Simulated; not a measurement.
# Eu4Pb2Pd4, r2SCAN: a self-consistent calculation at fixed positions

Program: an electronic-structure code (development build), plane waves with its own PAW datasets. The cell is a known structure type with other elements put in, then strained and with its atoms displaced. It was generated, and needn't be a real material.

## Input

Lengths are in Å, energies in eV and positions fractional. Keys for the starting density, mixing and convergence are left out.

```yaml
crystal:
  lattice:
    - [8.482525, 0.00536, -0.187841]
    - [0.00536, 7.799692, -0.166396]
    - [-0.087554, -0.077558, 3.800394]
  atoms:
    - { symbol: Eu, position: [0.172622, 0.666062, 0.511985] }
    - { symbol: Eu, position: [0.342278, 0.164304, 0.496455] }
    - { symbol: Eu, position: [0.837, 0.325315, 0.470229] }
    - { symbol: Eu, position: [0.653138, 0.826994, 0.492269] }
    - { symbol: Pb, position: [0.999736, 0.999277, 0.997704] }
    - { symbol: Pb, position: [0.485511, 0.48061, 0.998509] }
    - { symbol: Pd, position: [0.347447, 0.875463, 0.044807] }
    - { symbol: Pd, position: [0.122253, 0.373588, 0.004722] }
    - { symbol: Pd, position: [0.632527, 0.148368, 0.97167] }
    - { symbol: Pd, position: [0.877008, 0.624452, 0.987413] }
kpoints:
  mp_grid: { grid: [2, 3, 5], shift: [0.0, 0.0, 0.0] }
magnetization:
  spin_polarized: false
scf:
  occupations: { method: fermi_dirac }
hamiltonian:
  pseudopotentials: { kind: paw }
  xc: r2scan
basis:
  ecutwfc: 500
```

## Result

- Free energy: -86883.1270 eV per cell, -8688.3127 eV per atom (its zero depends on the PAW datasets)
- Energy extrapolated to zero smearing: -86882.8634 eV per cell
- Valence electrons: 168
- k-points at the start of the run: 16
- Spin: not polarised

Electrons near each atom are the smooth valence density's integral over a sphere (radii in Å: Eu 1.40, Pb 1.40, Pd 1.40). The spheres may overlap, only waves up to 11 Å⁻¹ are summed, and the values aren't ionic charges.

| Atom | Electrons |
|---|---|
| Eu 1 | 14.73 |
| Eu 2 | 14.73 |
| Eu 3 | 14.72 |
| Eu 4 | 14.66 |
| Pb 5 | 12.03 |
| Pb 6 | 12.06 |
| Pd 7 | 17.34 |
| Pd 8 | 17.31 |
| Pd 9 | 17.33 |
| Pd 10 | 17.28 |

Long-wave Fourier components of the smooth valence density, as its integral over the cell times exp(-iG·r), in electrons:

| h k l | d, Å | Re | Im |
|---|---|---|---|
| 1 0 0 | 8.476 | 1.19 | -3.14 |
| 0 1 0 | 7.795 | -1.41 | -3.26 |
| 1 -1 0 | 5.738 | -24.3 | -3.32 |
| 1 1 0 | 5.737 | -16.4 | 0.96 |
| 2 0 0 | 4.238 | -7.26 | 1.58 |
| 0 2 0 | 3.897 | -10.2 | 1.59 |
| 0 0 1 | 3.795 | 26.9 | -2.58 |
| 2 -1 0 | 3.723 | 0.35 | 3.59 |
| 2 1 0 | 3.723 | -6.22 | -4.02 |
| 1 -2 0 | 3.541 | -3.86 | -4.08 |
| 1 2 0 | 3.541 | 10.3 | -5.63 |
| 1 0 -1 | 3.523 | 7.48 | -1.65 |
| 0 1 -1 | 3.470 | -3.26 | -1.27 |
| 1 0 1 | 3.407 | 1.39 | -0.04 |

This state isn't known to be the ground state.
